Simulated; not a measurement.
# Pt2Mn2O4, PBE +U: a self-consistent calculation at fixed positions

Program: an electronic-structure code (development build), plane waves with its own PAW datasets. The cell is a known structure type with other elements put in, then strained and with its atoms displaced. It was generated, and needn't be a real material.

## Input

Lengths are in Å, energies in eV and positions fractional. Keys for the starting density, mixing and convergence are left out.

```yaml
crystal:
  lattice:
    - [1.52167, 2.656352, -0.011585]
    - [-1.507177, 2.647984, 0.01078]
    - [-0.08526, -0.001773, 11.698767]
  atoms:
    - { symbol: Pt, position: [0.342072, 0.368583, 0.254949] }
    - { symbol: Pt, position: [0.664014, 0.684297, 0.758515] }
    - { symbol: Mn, position: [0.052383, 0.983944, 0.99947] }
    - { symbol: Mn, position: [0.001672, 0.000289, 0.494809] }
    - { symbol: O, position: [0.297441, 0.318948, 0.071094] }
    - { symbol: O, position: [0.64208, 0.709259, 0.582781] }
    - { symbol: O, position: [0.331315, 0.334352, 0.410782] }
    - { symbol: O, position: [0.662835, 0.679787, 0.916728] }
kpoints:
  mp_grid: { grid: [7, 7, 2], shift: [0.0, 0.5, 0.0] }
magnetization:
  spin_polarized: true
scf:
  occupations: { method: fermi_dirac }
hamiltonian:
  pseudopotentials: { kind: paw }
  xc: pbe
  hubbard: { projectors: atomic, sites: [{ species: Mn, l: d, u_eff: 7.0 }] }
basis:
  ecutwfc: 420
```

## Result

- Free energy: -35104.2512 eV per cell, -4388.0314 eV per atom (its zero depends on the PAW datasets)
- Energy extrapolated to zero smearing: -35104.2032 eV per cell
- Valence electrons: 90
- k-points at the start of the run: 50
- Spin: collinear
- Total spin moment of the cell: about 7.7 μB

Electrons near each atom are the smooth valence density's integral over a sphere (radii in Å: Pt 1.40, Mn 1.40, O 0.95). The spheres may overlap, only waves up to 11 Å⁻¹ are summed, and the values aren't ionic charges. The spin moments are the program's own, from other spheres that don't overlap.

| Atom | Electrons | Spin moment, μB |
|---|---|---|
| Pt 1 | 17.10 | -0.13 |
| Pt 2 | 17.11 | -0.17 |
| Mn 3 | 15.45 | 3.40 |
| Mn 4 | 14.88 | 3.79 |
| O 5 | 5.82 | -0.11 |
| O 6 | 5.74 | -0.15 |
| O 7 | 5.87 | -0.14 |
| O 8 | 5.87 | -0.17 |

Long-wave Fourier components of the smooth valence density, as its integral over the cell times exp(-iG·r), in electrons:

| h k l | d, Å | Re | Im |
|---|---|---|---|
| 0 0 1 | 11.698 | 0.71 | -0.24 |
| 0 0 2 | 5.849 | 6.99 | 4.20 |
| 0 0 3 | 3.899 | 0.84 | -0.72 |
| 0 0 4 | 2.925 | 33.3 | -3.05 |
| 1 1 0 | 2.652 | 1.23 | -1.23 |
| 1 0 0 | 2.636 | 0.67 | -3.75 |
| 0 1 0 | 2.624 | 2.31 | 2.99 |
| 1 1 -1 | 2.587 | -23.9 | -0.04 |
| 1 1 1 | 2.586 | 21.3 | -6.52 |
| 1 0 -1 | 2.579 | 22.5 | -1.77 |
| 0 1 1 | 2.567 | -22.5 | 3.71 |
| 1 0 1 | 2.565 | -21.7 | -3.21 |
| 0 1 -1 | 2.553 | 21.4 | -1.65 |
| 1 1 -2 | 2.416 | 20.3 | -4.17 |

This state isn't known to be the ground state.
